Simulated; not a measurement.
# O6Cr2, a composed functional: a self-consistent calculation at fixed positions

Program: an electronic-structure code (development build), plane waves with its own PAW datasets. The cell is strained, with displaced atoms. It was generated, and needn't be a real material.

## Input

Lengths are in Å, energies in eV and positions fractional. Keys for the starting density, mixing and convergence are left out.

```yaml
crystal:
  lattice:
    - [2.36959435, 4.20259647, -0.1203293]
    - [2.39508465, -4.21686234, 0.07656372]
    - [0.05248397, 0.13214405, -5.8755061]
  atoms:
    - { symbol: O, position: [0.17004773, 0.46174762, 0.7509212] }
    - { symbol: O, position: [0.43995441, 0.14406278, 0.24480139] }
    - { symbol: Cr, position: [0.895065, 0.08892884, 0.7731603] }
    - { symbol: Cr, position: [0.11916509, 0.90129074, 0.24693539] }
    - { symbol: O, position: [0.8936739, 0.89941378, 0.98928416] }
    - { symbol: O, position: [0.86559242, 0.87314656, 0.48465438] }
    - { symbol: O, position: [0.65108225, 0.19708182, 0.73494223] }
    - { symbol: O, position: [0.23252924, 0.66261622, 0.24006646] }
kpoints:
  mp_grid: { grid: [3, 3, 2], shift: [0, 0, 0] }
magnetization:
  spin_polarized: false
scf:
  occupations: { method: fermi_dirac, width: 0.0136 }
hamiltonian:
  pseudopotentials: { kind: paw }
  xc: { preset: r2scan0, exx: 0.332 }
basis:
  ecutwfc: 500
```

## Result

The hybrid ran on the mesh above. Its free energy and density were then corrected to a 4×4×3 mesh, by adding the change that an r2SCAN run showed between the two meshes.

- Free energy: -10158.2295 eV per cell, -1269.7787 eV per atom (its zero depends on the PAW datasets)
- Valence electrons: 64
- k-points at the start of the run: 10
- Spin: not polarised

Electrons near each atom are the smooth valence density's integral over a sphere (radii in Å: O 0.95, Cr 1.40). The spheres may overlap, only waves up to 11 Å⁻¹ are summed, and the values aren't ionic charges.

| Atom | Electrons |
|---|---|
| O 1 | 5.66 |
| O 2 | 6.16 |
| Cr 3 | 16.82 |
| Cr 4 | 17.54 |
| O 5 | 5.89 |
| O 6 | 5.70 |
| O 7 | 5.75 |
| O 8 | 5.83 |

Long-wave Fourier components of the smooth valence density, as its integral over the cell times exp(-iG·r), in electrons:

| h k l | d, Å | Re | Im |
|---|---|---|---|
| 0 0 1 | 5.870 | 1.94 | -0.20 |
| 1 -1 0 | 4.206 | 3.84 | 0.86 |
| 0 1 0 | 4.157 | 22.7 | 1.62 |
| 1 0 0 | 4.134 | 19.1 | -0.97 |
| 1 -1 1 | 3.496 | -24.0 | 2.38 |
| 1 0 1 | 3.443 | -16.7 | 3.20 |
| 0 1 -1 | 3.403 | -15.3 | 2.71 |
| 0 1 1 | 3.382 | 18.5 | -4.10 |
| 1 -1 -1 | 3.347 | 24.8 | 0.15 |
| 1 0 -1 | 3.320 | 20.2 | -4.43 |
| 0 0 2 | 2.935 | -26.1 | 2.16 |
| 1 -1 2 | 2.461 | 9.85 | 3.64 |
| 1 0 2 | 2.438 | -5.19 | 14.5 |
| 1 -2 0 | 2.424 | 6.13 | -12.5 |

This state isn't known to be the ground state.
